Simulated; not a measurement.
# Co12N6, PBEsol: a self-consistent calculation at fixed positions

Program: an electronic-structure code (development build), plane waves with its own PAW datasets. The cell is a slab in vacuum. It was generated, and needn't be a real material.

## Input

Lengths are in Å, energies in eV and positions fractional. Keys for the starting density, mixing and convergence are left out.

```yaml
crystal:
  lattice:
    - [4.792576, 0.0, 0.0]
    - [0.086645, 4.400847, 0.0]
    - [0.0, 0.0, 20.926967]
  atoms:
    - { symbol: Co, position: [0.340442, 0.253188, 0.105849] }
    - { symbol: Co, position: [0.455352, 0.220091, 0.242368] }
    - { symbol: Co, position: [0.460835, 0.278841, 0.368642] }
    - { symbol: Co, position: [0.215191, 0.695069, 0.028703] }
    - { symbol: Co, position: [0.296186, 0.783376, 0.166484] }
    - { symbol: Co, position: [0.337612, 0.765964, 0.310543] }
    - { symbol: Co, position: [0.675028, 0.740711, 0.091935] }
    - { symbol: Co, position: [0.713923, 0.75351, 0.242762] }
    - { symbol: Co, position: [0.787433, 0.838511, 0.385391] }
    - { symbol: Co, position: [0.876318, 0.232316, 0.026058] }
    - { symbol: Co, position: [0.86727, 0.229054, 0.168509] }
    - { symbol: Co, position: [0.874619, 0.24705, 0.318845] }
    - { symbol: "N", position: [0.064019, 0.016787, 0.114117] }
    - { symbol: "N", position: [0.104972, 0.027127, 0.246532] }
    - { symbol: "N", position: [0.132868, 0.035223, 0.371535] }
    - { symbol: "N", position: [0.464796, 0.469753, 0.039456] }
    - { symbol: "N", position: [0.573188, 0.501675, 0.175837] }
    - { symbol: "N", position: [0.60657, 0.500467, 0.305612] }
kpoints:
  mp_grid: { grid: [4, 4, 1], shift: [0.0, 0.0, 0.0] }
magnetization:
  spin_polarized: false
scf:
  occupations: { method: fermi_dirac, width: 0.0769 }
  lower_state_search: "off"
hamiltonian:
  pseudopotentials: { kind: paw }
  xc: pbesol
basis:
  ecutwfc: 420
```

## Result

- Free energy: -63373.6383 eV per cell, -3520.7577 eV per atom (its zero depends on the PAW datasets)
- Energy extrapolated to zero smearing: -63373.3508 eV per cell
- Valence electrons: 234
- k-points at the start of the run: 10
- Spin: not polarised

Electrons near each atom are the smooth valence density's integral over a sphere (radii in Å: Co 1.39, N 1.02). The spheres may overlap, only waves up to 11 Å⁻¹ are summed, and the values aren't ionic charges.

| Atom | Electrons |
|---|---|
| Co 1 | 17.75 |
| Co 2 | 17.46 |
| Co 3 | 17.30 |
| Co 4 | 17.40 |
| Co 5 | 17.47 |
| Co 6 | 17.57 |
| Co 7 | 16.80 |
| Co 8 | 17.39 |
| Co 9 | 16.56 |
| Co 10 | 16.16 |
| Co 11 | 17.49 |
| Co 12 | 17.76 |
| N 13 | 5.13 |
| N 14 | 4.73 |
| N 15 | 4.80 |
| N 16 | 5.22 |
| N 17 | 5.04 |
| N 18 | 5.43 |

Long-wave Fourier components of the smooth valence density, as its integral over the cell times exp(-iG·r), in electrons:

| h k l | d, Å | Re | Im |
|---|---|---|---|
| 0 0 1 | 20.927 | 47.2 | -165 |
| 0 0 2 | 10.463 | -36.5 | -20.2 |
| 0 0 3 | 6.976 | 37.0 | -28.4 |
| 0 0 4 | 5.232 | -18.8 | -39.0 |
| 1 0 0 | 4.792 | -22.3 | 8.58 |
| 1 0 1 | 4.671 | 14.5 | 12.2 |
| 1 0 -1 | 4.671 | -3.19 | -36.5 |
| 0 1 0 | 4.401 | 10.3 | -5.56 |
| 1 0 2 | 4.357 | 8.32 | -7.51 |
| 1 0 -2 | 4.357 | 33.8 | -6.77 |
| 0 1 1 | 4.307 | -15.1 | -11.2 |
| 0 1 -1 | 4.307 | -5.42 | 12.7 |
| 0 0 5 | 4.185 | 7.18 | 5.36 |
| 0 1 2 | 4.057 | -8.00 | 9.42 |

This state isn't known to be the ground state.
